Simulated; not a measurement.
# S8Tl4Au2P2, r2SCAN: a self-consistent calculation at fixed positions

Program: an electronic-structure code (development build), plane waves with its own PAW datasets. The cell is strained, with displaced atoms. It was generated, and needn't be a real material.

## Input

Lengths are in Å, energies in eV and positions fractional. Keys for the starting density, mixing and convergence are left out.

```yaml
crystal:
  lattice:
    - [6.187649, 0.004256, -0.040781]
    - [0.004394, 6.583882, -0.120006]
    - [-0.647708, -0.165459, 9.233424]
  atoms:
    - { symbol: S, position: [0.876546, 0.46784, 0.206311] }
    - { symbol: S, position: [0.078368, 0.995439, 0.754225] }
    - { symbol: S, position: [0.142984, 0.503664, 0.784544] }
    - { symbol: S, position: [0.881692, 0.998854, 0.205987] }
    - { symbol: Tl, position: [0.469592, 0.22569, 0.143973] }
    - { symbol: Tl, position: [0.610611, 0.771559, 0.840876] }
    - { symbol: S, position: [0.293534, 0.242039, 0.513647] }
    - { symbol: S, position: [0.695191, 0.760331, 0.489611] }
    - { symbol: Au, position: [0.012855, 0.501985, 0.976433] }
    - { symbol: Au, position: [0.960159, 0.00892, 0.011311] }
    - { symbol: P, position: [0.295171, 0.242889, 0.728279] }
    - { symbol: P, position: [0.703266, 0.724608, 0.271287] }
    - { symbol: Tl, position: [0.804578, 0.292988, 0.556468] }
    - { symbol: Tl, position: [0.233001, 0.772619, 0.465186] }
    - { symbol: S, position: [0.520195, 0.260671, 0.844251] }
    - { symbol: S, position: [0.421922, 0.763471, 0.156421] }
kpoints:
  mp_grid: { grid: [3, 3, 2], shift: [0.5, 0.5, 0.5] }
magnetization:
  spin_polarized: false
scf:
  occupations: { method: fermi_dirac, width: 0.0694 }
  lower_state_search: "off"
hamiltonian:
  pseudopotentials: { kind: paw }
  xc: r2scan
basis:
  ecutwfc: 500
```

## Result

- Free energy: -80927.7473 eV per cell, -5057.9842 eV per atom (its zero depends on the PAW datasets)
- Energy extrapolated to zero smearing: -80927.7473 eV per cell
- Valence electrons: 148
- k-points at the start of the run: 9
- Spin: not polarised

Electrons near each atom are the smooth valence density's integral over a sphere (radii in Å: S 1.32, Tl 1.40, Au 1.40, P 1.39). The spheres may overlap, only waves up to 11 Å⁻¹ are summed, and the values aren't ionic charges.

| Atom | Electrons |
|---|---|
| S 1 | 5.49 |
| S 2 | 5.41 |
| S 3 | 6.08 |
| S 4 | 6.22 |
| Tl 5 | 11.20 |
| Tl 6 | 11.16 |
| S 7 | 5.50 |
| S 8 | 5.44 |
| Au 9 | 18.23 |
| Au 10 | 18.34 |
| P 11 | 6.39 |
| P 12 | 5.42 |
| Tl 13 | 11.18 |
| Tl 14 | 11.18 |
| S 15 | 5.97 |
| S 16 | 5.49 |

Long-wave Fourier components of the smooth valence density, as the integral over the cell of the density times exp(-iG·r), in electrons:

| h k l | d, Å | Re | Im |
|---|---|---|---|
| 0 0 1 | 9.224 | 24.8 | 3.96 |
| 0 1 0 | 6.581 | 2.09 | -1.23 |
| 1 0 0 | 6.170 | 18.9 | 5.76 |
| 0 1 -1 | 5.451 | -1.56 | 2.45 |
| 1 0 -1 | 5.320 | 12.6 | 2.41 |
| 0 1 1 | 5.268 | 4.80 | -7.03 |
| 1 0 1 | 4.956 | 21.1 | 9.41 |
| 0 0 2 | 4.612 | 23.4 | -3.15 |
| 1 -1 0 | 4.504 | -2.38 | 3.27 |
| 1 1 0 | 4.498 | -2.42 | 1.47 |
| 1 1 -1 | 4.178 | -15.6 | 18.5 |
| 1 -1 -1 | 4.098 | 16.5 | 3.39 |
| 1 -1 1 | 3.998 | 2.37 | 7.71 |
| 1 1 1 | 3.921 | -8.21 | 5.80 |

This state isn't known to be the ground state.
